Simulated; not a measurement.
# HgSnCu2S4, PBE: a self-consistent calculation at fixed positions

Program: an electronic-structure code (development build), plane waves with its own PAW datasets. The cell is strained, with displaced atoms. It was generated, and needn't be a real material.

## Input

Lengths are in Å, energies in eV and positions fractional. Keys for the starting density, mixing and convergence are left out.

```yaml
crystal:
  lattice:
    - [0.003888, 5.559444, -0.018756]
    - [5.548488, 0.003888, -0.011232]
    - [2.787118, 2.799918, -5.430192]
  atoms:
    - { symbol: Hg, position: [0.986543, 0.998999, 0.997428] }
    - { symbol: Sn, position: [0.502924, 0.50025, 0.997642] }
    - { symbol: Cu, position: [0.266046, 0.768133, 0.489874] }
    - { symbol: Cu, position: [0.76414, 0.244645, 0.494332] }
    - { symbol: S, position: [0.571805, 0.579494, 0.299294] }
    - { symbol: S, position: [0.36952, 0.848683, 0.757788] }
    - { symbol: S, position: [0.105164, 0.118315, 0.291017] }
    - { symbol: S, position: [0.861574, 0.394044, 0.736616] }
kpoints:
  mp_grid: { grid: [4, 4, 4], shift: [0.0, 0.5, 0.5] }
magnetization:
  spin_polarized: false
scf:
  occupations: { method: gaussian, width: 0.2662 }
  lower_state_search: "off"
hamiltonian:
  pseudopotentials: { kind: paw }
  xc: pbe
basis:
  ecutwfc: 420
```

## Result

- Free energy: -36698.0985 eV per cell, -4587.2623 eV per atom (its zero depends on the PAW datasets)
- Energy extrapolated to zero smearing: -36698.0969 eV per cell
- Valence electrons: 96
- k-points at the start of the run: 32
- Spin: not polarised

Electrons near each atom are the smooth valence density's integral over a sphere (radii in Å: Hg 1.40, Sn 1.40, Cu 1.40, S 1.32). The spheres may overlap, only waves up to 11 Å⁻¹ are summed, and the values aren't ionic charges.

| Atom | Electrons |
|---|---|
| Hg 1 | 18.60 |
| Sn 2 | 12.48 |
| Cu 3 | 18.76 |
| Cu 4 | 18.76 |
| S 5 | 5.46 |
| S 6 | 5.51 |
| S 7 | 5.50 |
| S 8 | 5.47 |

Long-wave Fourier components of the smooth valence density, as its integral over the cell times exp(-iG·r), in electrons:

| h k l | d, Å | Re | Im |
|---|---|---|---|
| 0 0 1 | 5.415 | -8.98 | -0.97 |
| 1 0 1 | 4.959 | 4.18 | 1.60 |
| 0 1 1 | 4.946 | 2.50 | 0.38 |
| 1 0 0 | 4.932 | 4.62 | 0.95 |
| 0 1 0 | 4.930 | 6.49 | 0.01 |
| 1 1 1 | 3.930 | -7.29 | 4.23 |
| 1 -1 0 | 3.925 | -7.38 | 2.99 |
| 1 1 2 | 3.192 | 51.7 | 12.0 |
| 1 -1 1 | 3.181 | 50.3 | -10.2 |
| 1 -1 -1 | 3.175 | 49.1 | 8.59 |
| 1 1 0 | 3.169 | 53.5 | -13.8 |
| 1 0 2 | 3.037 | 5.96 | 0.96 |
| 0 1 2 | 3.031 | 6.24 | 0.42 |
| 0 1 -1 | 3.020 | 3.39 | 0.77 |

This state isn't known to be the ground state.
